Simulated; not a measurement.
# LuPt, a composed functional: a self-consistent calculation at fixed positions

Program: an electronic-structure code (development build), plane waves with its own PAW datasets. The cell is a known structure type with other elements put in, at an estimated volume. It was generated, and needn't be a real material.

## Input

Lengths are in Å, energies in eV and positions fractional. Keys for the starting density, mixing and convergence are left out.

```yaml
crystal:
  lattice:
    - [3.472346, 0.0, 0.0]
    - [0.0, 3.472346, 0.0]
    - [0.0, 0.0, 3.472346]
  atoms:
    - { symbol: Lu, position: [0.0, 0.0, 0.0] }
    - { symbol: Pt, position: [0.5, 0.5, 0.5] }
kpoints:
  mp_grid: { grid: [3, 3, 3], shift: [0, 0, 0] }
magnetization:
  spin_polarized: false
scf:
  occupations: { method: fermi_dirac, width: 0.0105 }
hamiltonian:
  pseudopotentials: { kind: paw }
  xc:
    exchange: pbe
    correlation: pbe
    exx: { coeff: 0.438, omega: 0.319 }
basis:
  ecutwfc: 420
```

## Result

The hybrid ran on the mesh above. Its free energy and density were then corrected to a 5×5×5 mesh, by adding the change that a PBE run showed between the two meshes.

- Free energy: -27261.5091 eV per cell, -13630.7546 eV per atom (its zero depends on the PAW datasets)
- Valence electrons: 43
- k-points at the start of the run: 4
- Spin: not polarised

Electrons near each atom are the smooth valence density's integral over a sphere (radii in Å: Lu 1.40, Pt 1.40). The spheres may overlap, only waves up to 11 Å⁻¹ are summed, and the values aren't ionic charges.

| Atom | Electrons |
|---|---|
| Lu 1 | 22.81 |
| Pt 2 | 17.06 |

Long-wave Fourier components of the smooth valence density, as the integral over the cell of the density times exp(-iG·r), in electrons:

| h k l | d, Å | Re | Im |
|---|---|---|---|
| 0 0 1 | 3.472 | 6.16 | 0.00 |
| 0 1 0 | 3.472 | 6.16 | 0.00 |
| 1 0 0 | 3.472 | 6.16 | 0.00 |
| 0 1 1 | 2.455 | 23.7 | 0.00 |
| 0 1 -1 | 2.455 | 23.7 | 0.00 |
| 1 0 1 | 2.455 | 23.7 | 0.00 |
| 1 0 -1 | 2.455 | 23.7 | 0.00 |
| 1 1 0 | 2.455 | 23.7 | 0.00 |
| 1 -1 0 | 2.455 | 23.7 | 0.00 |
| 1 1 1 | 2.005 | 6.33 | 0.00 |
| 1 1 -1 | 2.005 | 6.33 | 0.00 |
| 1 -1 1 | 2.005 | 6.33 | 0.00 |
| 1 -1 -1 | 2.005 | 6.33 | 0.00 |
| 0 0 2 | 1.736 | 15.5 | 0.00 |

This state isn't known to be the ground state.
